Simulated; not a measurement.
# Rh4Se8, r2SCAN: a self-consistent calculation at fixed positions

Program: an electronic-structure code (development build), plane waves with its own PAW datasets. The cell is strained, with displaced atoms. It was generated, and needn't be a real material.

## Input

Lengths are in Å, energies in eV and positions fractional. Keys for the starting density, mixing and convergence are left out.

```yaml
crystal:
  lattice:
    - [5.793904, 0.078449, 0.013178]
    - [0.078449, 5.77725, -0.051679]
    - [0.013178, -0.051679, 5.978082]
  atoms:
    - { symbol: Rh, position: [0.020233, 0.021962, 0.014374] }
    - { symbol: Rh, position: [0.522221, 0.013489, 0.522549] }
    - { symbol: Rh, position: [0.513536, 0.500073, 0.022355] }
    - { symbol: Rh, position: [0.019857, 0.553326, 0.500307] }
    - { symbol: Se, position: [0.408371, 0.389362, 0.392538] }
    - { symbol: Se, position: [0.135834, 0.64951, 0.887114] }
    - { symbol: Se, position: [0.908373, 0.113102, 0.650269] }
    - { symbol: Se, position: [0.664559, 0.864888, 0.111592] }
    - { symbol: Se, position: [0.606176, 0.621381, 0.626526] }
    - { symbol: Se, position: [0.919559, 0.371352, 0.114134] }
    - { symbol: Se, position: [0.112237, 0.901352, 0.372179] }
    - { symbol: Se, position: [0.404718, 0.103406, 0.847668] }
kpoints:
  mp_grid: { grid: [3, 3, 3], shift: [0.0, 0.5, 0.0] }
magnetization:
  spin_polarized: false
scf:
  occupations: { method: fermi_dirac }
  lower_state_search: "off"
hamiltonian:
  pseudopotentials: { kind: paw }
  xc: r2scan
basis:
  ecutwfc: 500
```

## Result

- Free energy: -69487.4247 eV per cell, -5790.6187 eV per atom (its zero depends on the PAW datasets)
- Energy extrapolated to zero smearing: -69487.3043 eV per cell
- Valence electrons: 196
- k-points at the start of the run: 14
- Spin: not polarised

Electrons near each atom are the smooth valence density's integral over a sphere (radii in Å: Rh 1.40, Se 1.40). The spheres may overlap, only waves up to 11 Å⁻¹ are summed, and the values aren't ionic charges.

| Atom | Electrons |
|---|---|
| Rh 1 | 17.12 |
| Rh 2 | 16.86 |
| Rh 3 | 16.57 |
| Rh 4 | 16.56 |
| Se 5 | 15.46 |
| Se 6 | 15.35 |
| Se 7 | 15.36 |
| Se 8 | 15.32 |
| Se 9 | 15.38 |
| Se 10 | 15.49 |
| Se 11 | 15.52 |
| Se 12 | 15.57 |

Long-wave Fourier components of the smooth valence density, as its integral over the cell times exp(-iG·r), in electrons:

| h k l | d, Å | Re | Im |
|---|---|---|---|
| 0 0 1 | 5.977 | 1.25 | 3.61 |
| 1 0 0 | 5.792 | 2.35 | -0.42 |
| 0 1 0 | 5.775 | 4.23 | 4.55 |
| 0 1 -1 | 4.190 | 0.15 | -7.58 |
| 1 0 1 | 4.170 | 7.37 | -3.79 |
| 1 0 -1 | 4.150 | 4.38 | 8.67 |
| 1 1 0 | 4.146 | 6.33 | 4.06 |
| 0 1 1 | 4.117 | 0.96 | 4.78 |
| 1 -1 0 | 4.035 | 7.15 | -0.65 |
| 1 1 -1 | 3.422 | 9.53 | -6.02 |
| 1 1 1 | 3.392 | 11.5 | -11.6 |
| 1 -1 1 | 3.369 | 8.92 | -1.76 |
| 1 -1 -1 | 3.320 | 8.60 | 14.7 |
| 0 0 2 | 2.989 | 41.4 | -8.26 |

This state isn't known to be the ground state.
